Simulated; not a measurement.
# Cr2O2Br2, r2SCAN +U: a self-consistent calculation at fixed positions

Program: an electronic-structure code (development build), plane waves with its own PAW datasets. The cell is strained, with displaced atoms. It was generated, and needn't be a real material.

## Input

Lengths are in Å, energies in eV and positions fractional. Keys for the starting density, mixing and convergence are left out.

```yaml
crystal:
  lattice:
    - [3.887088, 0.030234, 0.000553]
    - [0.025296, 3.339705, -0.014243]
    - [0.001197, -0.03684, 8.616853]
  atoms:
    - { symbol: Cr, position: [0.258457, 0.253381, 0.094942], spin: -3.0 }
    - { symbol: Cr, position: [0.756221, 0.72711, 0.896252], spin: 3.0 }
    - { symbol: O, position: [0.242528, 0.742272, 0.973107] }
    - { symbol: O, position: [0.746274, 0.265875, 0.0351] }
    - { symbol: Br, position: [0.247132, 0.750131, 0.326216] }
    - { symbol: Br, position: [0.757945, 0.246747, 0.684068] }
kpoints:
  mp_grid: { grid: [5, 5, 2], shift: [0.5, 0.5, 0.5] }
magnetization:
  spin_polarized: true
scf:
  occupations: { method: fermi_dirac }
hamiltonian:
  pseudopotentials: { kind: paw }
  xc: r2scan
  hubbard:
    projectors: all-electron-ortho-atomic
    sites: [{ species: Cr, l: d, u_eff: 5.95 }]
    double_counting: amf
basis:
  ecutwfc: 500
```

## Result

- Free energy: -13498.8145 eV per cell, -2249.8024 eV per atom (its zero depends on the PAW datasets)
- Energy extrapolated to zero smearing: -13498.8145 eV per cell
- Valence electrons: 54
- k-points at the start of the run: 25
- Spin: collinear
- Total spin moment of the cell: about 0.0 μB

Electrons near each atom are the smooth valence density's integral over a sphere (radii in Å: Cr 1.40, O 0.95, Br 1.40). The spheres may overlap, only waves up to 11 Å⁻¹ are summed, and the values aren't ionic charges. The spin moments are the program's own, from other spheres that don't overlap.

| Atom | Electrons | Spin moment, μB |
|---|---|---|
| Cr 1 | 13.59 | -0.62 |
| Cr 2 | 13.49 | 0.61 |
| O 3 | 5.81 | -0.07 |
| O 4 | 5.79 | 0.07 |
| Br 5 | 6.11 | -0.09 |
| Br 6 | 6.17 | 0.09 |

Long-wave Fourier components of the smooth valence density, as its integral over the cell times exp(-iG·r), in electrons:

| h k l | d, Å | Re | Im |
|---|---|---|---|
| 0 0 1 | 8.617 | 27.1 | 0.42 |
| 0 0 2 | 4.308 | 10.9 | 0.31 |
| 1 0 0 | 3.887 | 0.25 | 0.02 |
| 1 0 1 | 3.543 | -16.7 | 0.60 |
| 1 0 -1 | 3.542 | 16.4 | -0.84 |
| 0 1 0 | 3.339 | -2.28 | -0.09 |
| 0 1 -1 | 3.123 | 5.19 | 0.07 |
| 0 1 1 | 3.105 | -9.09 | -1.09 |
| 1 0 2 | 2.886 | -9.81 | -0.55 |
| 1 0 -2 | 2.885 | 9.59 | -2.23 |
| 0 0 3 | 2.872 | 7.13 | -1.51 |
| 0 1 -2 | 2.650 | 21.5 | 0.40 |
| 0 1 2 | 2.628 | -23.3 | -1.42 |
| 1 1 0 | 2.552 | -4.48 | -0.20 |

This state isn't known to be the ground state.
